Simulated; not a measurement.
# TaCuN2, PBE: a self-consistent calculation at fixed positions

Program: an electronic-structure code (development build), plane waves with its own PAW datasets. The cell is a slab in vacuum. It was generated, and needn't be a real material.

## Input

Lengths are in Å, energies in eV and positions fractional. Keys for the starting density, mixing and convergence are left out.

```yaml
crystal:
  lattice:
    - [3.084516, 0.0, 0.0]
    - [0.110674, 6.129894, 0.0]
    - [0.0, 0.0, 12.976604]
  atoms:
    - { symbol: Ta, position: [0.03877, 0.641841, 0.178967] }
    - { symbol: Cu, position: [0.542811, 0.096222, 0.181748] }
    - { symbol: "N", position: [0.049462, 0.668212, 0.013171] }
    - { symbol: "N", position: [0.553714, 0.444301, 0.130082] }
kpoints:
  mp_grid: { grid: [6, 3, 1], shift: [0.0, 0.5, 0.0] }
magnetization:
  spin_polarized: false
scf:
  occupations: { method: fermi_dirac }
  lower_state_search: "off"
hamiltonian:
  pseudopotentials: { kind: paw }
  xc: pbe
basis:
  ecutwfc: 420
```

## Result

- Free energy: -17318.5635 eV per cell, -4329.6409 eV per atom (its zero depends on the PAW datasets)
- Energy extrapolated to zero smearing: -17318.5048 eV per cell
- Valence electrons: 42
- k-points at the start of the run: 10
- Spin: not polarised

Electrons near each atom are the smooth valence density's integral over a sphere (radii in Å: Ta 1.40, Cu 1.40, N 1.02). The spheres may overlap, only waves up to 11 Å⁻¹ are summed, and the values aren't ionic charges.

| Atom | Electrons |
|---|---|
| Ta 1 | 11.20 |
| Cu 2 | 18.02 |
| N 3 | 4.25 |
| N 4 | 4.71 |

Long-wave Fourier components of the smooth valence density, as the integral over the cell of the density times exp(-iG·r), in electrons:

| h k l | d, Å | Re | Im |
|---|---|---|---|
| 0 0 1 | 12.977 | 21.4 | -32.0 |
| 0 0 2 | 6.488 | -14.1 | -27.2 |
| 0 1 0 | 6.130 | 1.36 | 0.64 |
| 0 1 1 | 5.543 | -4.58 | -1.87 |
| 0 1 -1 | 5.543 | 0.71 | 6.22 |
| 0 1 2 | 4.456 | -9.59 | 3.87 |
| 0 1 -2 | 4.456 | -4.77 | 6.95 |
| 0 0 3 | 4.325 | -23.8 | 3.04 |
| 0 1 3 | 3.534 | -5.33 | 11.9 |
| 0 1 -3 | 3.534 | -7.62 | 1.41 |
| 0 0 4 | 3.244 | -4.03 | 21.2 |
| 1 0 0 | 3.084 | -7.84 | 2.45 |
| 0 2 0 | 3.065 | 4.85 | -20.7 |
| 1 0 1 | 3.000 | 0.76 | 9.92 |

This state isn't known to be the ground state.
